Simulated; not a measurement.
# PrO3Ba, PBE +U: a self-consistent calculation at fixed positions

Program: an electronic-structure code (development build), plane waves with its own PAW datasets. The cell is a known structure type with other elements put in, at an estimated volume. It was generated, and needn't be a real material.

## Input

Lengths are in Å, energies in eV and positions fractional. Keys for the starting density, mixing and convergence are left out.

```yaml
crystal:
  lattice:
    - [4.47085993, 0.0, 0.0]
    - [0.0, 4.47085993, 0.0]
    - [0.0, 0.0, 4.47085993]
  atoms:
    - { symbol: Pr, position: [0.0, 0.0, 0.0], spin: 1.0 }
    - { symbol: O, position: [0.5, 0.0, 0.0] }
    - { symbol: O, position: [0.0, 0.5, 0.0] }
    - { symbol: O, position: [0.0, 0.0, 0.5] }
    - { symbol: Ba, position: [0.5, 0.5, 0.5] }
kpoints:
  mp_grid: { grid: [4, 4, 4], shift: [0.0, 0.0, 0.0] }
magnetization:
  spin_polarized: true
scf:
  occupations: { method: fermi_dirac }
hamiltonian:
  pseudopotentials: { kind: paw }
  xc: pbe
  hubbard:
    projectors: all-electron-ortho-atomic
    sites: [{ species: Pr, l: f, u_eff: 4.52 }]
basis:
  ecutwfc: 420
```

## Result

- Free energy: -14592.2481 eV per cell, -2918.4496 eV per atom (its zero depends on the PAW datasets)
- Energy extrapolated to zero smearing: -14592.2480 eV per cell
- Valence electrons: 41
- k-points at the start of the run: 10
- Spin: collinear
- Total spin moment of the cell: about 1.0 μB

Electrons near each atom are the smooth valence density's integral over a sphere (radii in Å: Pr 1.40, O 0.95, Ba 1.40). The spheres may overlap, only waves up to 11 Å⁻¹ are summed, and the values aren't ionic charges. The spin moments are the program's own, from other spheres that don't overlap.

| Atom | Electrons | Spin moment, μB |
|---|---|---|
| Pr 1 | 10.64 | 1.07 |
| O 2 | 5.64 | -0.05 |
| O 3 | 5.64 | -0.05 |
| O 4 | 5.64 | -0.05 |
| Ba 5 | 7.29 | 0.00 |

Eigenvalues of the Hubbard occupation matrices (spin up; spin down):

- Pr 1 4f: 0.03 0.03 0.03 0.14 0.14 0.14 1.00; 0.00 0.03 0.03 0.03 0.09 0.09 0.09

Long-wave Fourier components of the smooth valence density, as the integral over the cell of the density times exp(-iG·r), in electrons:

| h k l | d, Å | Re | Im |
|---|---|---|---|
| 0 0 1 | 4.471 | 8.07 | 0.00 |
| 0 1 0 | 4.471 | 8.07 | 0.00 |
| 1 0 0 | 4.471 | 8.07 | 0.00 |
| 0 1 1 | 3.161 | 4.95 | 0.00 |
| 0 1 -1 | 3.161 | 4.95 | 0.00 |
| 1 0 1 | 3.161 | 4.95 | 0.00 |
| 1 0 -1 | 3.161 | 4.95 | 0.00 |
| 1 1 0 | 3.161 | 4.95 | 0.00 |
| 1 -1 0 | 3.161 | 4.95 | 0.00 |
| 1 1 1 | 2.581 | -10.3 | 0.00 |
| 1 1 -1 | 2.581 | -10.3 | 0.00 |
| 1 -1 1 | 2.581 | -10.3 | 0.00 |
| 1 -1 -1 | 2.581 | -10.3 | 0.00 |
| 0 0 2 | 2.235 | 15.2 | 0.00 |

This state isn't known to be the ground state. An open f shell has many self-consistent states, and a run often ends in a higher one.
